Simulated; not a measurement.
# Ga2F6, RPBE: a self-consistent calculation at fixed positions

Program: an electronic-structure code (development build), plane waves with its own PAW datasets. The cell matches entry 8100893 of the Crystallography Open Database, at 1.027 times its volume per atom.

## Input

Lengths are in Å, energies in eV and positions fractional. Keys for the starting density, mixing and convergence are left out.

```yaml
crystal:
  lattice:
    - [5.055975, 0.0, 0.0]
    - [-2.527988, 4.378604, 0.0]
    - [-2.527988, 1.459535, 4.367991]
  atoms:
    - { symbol: Ga, position: [0.0, 0.0, 0.0] }
    - { symbol: Ga, position: [0.5, 0.5, 0.5] }
    - { symbol: F, position: [0.1424, 0.6425, 0.2499] }
    - { symbol: F, position: [0.3575, 0.25, 0.2499] }
    - { symbol: F, position: [0.75, 0.8576, 0.2499] }
    - { symbol: F, position: [0.8576, 0.3575, 0.7501] }
    - { symbol: F, position: [0.6425, 0.75, 0.7501] }
    - { symbol: F, position: [0.25, 0.1424, 0.7501] }
kpoints:
  mp_grid: { grid: [4, 4, 4], shift: [0.0, 0.0, 0.5] }
magnetization:
  spin_polarized: false
scf:
  occupations: { method: fermi_dirac }
  lower_state_search: "off"
hamiltonian:
  pseudopotentials: { kind: paw }
  xc: rpbe
basis:
  ecutwfc: 420
```

## Result

- Free energy: -12443.6442 eV per cell, -1555.4555 eV per atom (its zero depends on the PAW datasets)
- Energy extrapolated to zero smearing: -12443.6442 eV per cell
- Valence electrons: 68
- k-points at the start of the run: 12
- Spin: not polarised

Electrons near each atom are the smooth valence density's integral over a sphere (radii in Å: Ga 1.40, F 0.96). The spheres may overlap, only waves up to 11 Å⁻¹ are summed, and the values aren't ionic charges.

| Atom | Electrons |
|---|---|
| Ga 1 | 13.09 |
| Ga 2 | 13.08 |
| F 3 | 6.78 |
| F 4 | 6.78 |
| F 5 | 6.78 |
| F 6 | 6.78 |
| F 7 | 6.78 |
| F 8 | 6.78 |

Long-wave Fourier components of the smooth valence density, as its integral over the cell times exp(-iG·r), in electrons:

| h k l | d, Å | Re | Im |
|---|---|---|---|
| 0 0 1 | 4.368 | 0.02 | 0.00 |
| 0 1 1 | 3.640 | 26.0 | 0.00 |
| 1 0 -1 | 3.640 | 26.0 | 0.00 |
| 1 -1 0 | 3.640 | 26.0 | 0.00 |
| 0 1 -1 | 2.623 | 10.9 | 0.00 |
| 1 0 1 | 2.623 | 10.9 | 0.00 |
| 1 -1 -2 | 2.623 | 10.9 | 0.00 |
| 1 1 0 | 2.528 | 3.06 | 0.00 |
| 1 -2 -1 | 2.528 | 3.06 | 0.00 |
| 2 -1 -1 | 2.528 | 3.06 | 0.00 |
| 1 1 -1 | 2.188 | -19.5 | 0.00 |
| 1 1 1 | 2.188 | 19.5 | 0.00 |
| 1 -2 0 | 2.188 | 19.5 | 0.00 |
| 1 -2 -2 | 2.188 | -19.5 | 0.00 |

This state isn't known to be the ground state.
